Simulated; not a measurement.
# SrBi2O6, a composed functional: a self-consistent calculation at fixed positions

Program: an electronic-structure code (development build), plane waves with its own PAW datasets. The cell is strained, with displaced atoms. It was generated, and needn't be a real material.

## Input

Lengths are in Å, energies in eV and positions fractional. Keys for the starting density, mixing and convergence are left out.

```yaml
crystal:
  lattice:
    - [2.744532, 4.761962, 0.036919]
    - [-2.750456, 4.765382, 0.029531]
    - [0.00712, 0.036976, 5.333815]
  atoms:
    - { symbol: Sr, position: [0.02997, 0.96316, 0.007261] }
    - { symbol: Bi, position: [0.338298, 0.354146, 0.507369] }
    - { symbol: Bi, position: [0.681033, 0.660899, 0.485492] }
    - { symbol: O, position: [0.669325, 0.347112, 0.29107] }
    - { symbol: O, position: [0.006081, 0.645479, 0.288608] }
    - { symbol: O, position: [0.420035, 0.994195, 0.238043] }
    - { symbol: O, position: [0.016311, 0.376114, 0.722299] }
    - { symbol: O, position: [0.397913, 0.571762, 0.719226] }
    - { symbol: O, position: [0.648692, 0.948597, 0.750194] }
kpoints:
  mp_grid: { grid: [2, 2, 2], shift: [0, 0, 0] }
magnetization:
  spin_polarized: false
scf:
  occupations: { method: fermi_dirac, width: 0.0939 }
hamiltonian:
  pseudopotentials: { kind: paw }
  xc: { exchange: pbesol, correlation: pbesol, exx: { coeff: 0.133 } }
basis:
  ecutwfc: 420
```

## Result

The hybrid ran on the mesh above. Its free energy and density were then corrected to a 4×4×4 mesh, by adding the change that a PBEsol run showed between the two meshes.

- Free energy: -31397.5998 eV per cell, -3488.6222 eV per atom (its zero depends on the PAW datasets)
- Valence electrons: 76
- k-points at the start of the run: 8
- Spin: not polarised

Electrons near each atom are the smooth valence density's integral over a sphere (radii in Å: Sr 1.40, Bi 1.40, O 0.95). The spheres may overlap, only waves up to 11 Å⁻¹ are summed, and the values aren't ionic charges.

| Atom | Electrons |
|---|---|
| Sr 1 | 8.04 |
| Bi 2 | 13.48 |
| Bi 3 | 13.24 |
| O 4 | 5.67 |
| O 5 | 5.75 |
| O 6 | 5.56 |
| O 7 | 5.67 |
| O 8 | 5.83 |
| O 9 | 5.59 |

Long-wave Fourier components of the smooth valence density, as its integral over the cell times exp(-iG·r), in electrons:

| h k l | d, Å | Re | Im |
|---|---|---|---|
| 0 0 1 | 5.333 | -20.1 | -0.64 |
| 1 1 0 | 4.763 | -8.83 | 3.22 |
| 0 1 0 | 4.763 | -10.3 | 2.50 |
| 1 0 0 | 4.757 | -7.72 | 1.87 |
| 1 1 1 | 3.578 | 11.7 | -2.13 |
| 1 0 1 | 3.567 | 15.1 | -2.41 |
| 0 1 1 | 3.561 | 19.8 | -1.33 |
| 0 1 -1 | 3.544 | 18.0 | 3.60 |
| 1 0 -1 | 3.534 | 10.8 | -1.84 |
| 1 1 -1 | 3.528 | 13.3 | -0.55 |
| 1 2 0 | 2.751 | 2.60 | -4.12 |
| 2 1 0 | 2.748 | 9.84 | -1.49 |
| 1 -1 0 | 2.748 | 7.53 | 0.17 |
| 0 0 2 | 2.667 | -5.48 | 0.63 |

This state isn't known to be the ground state.
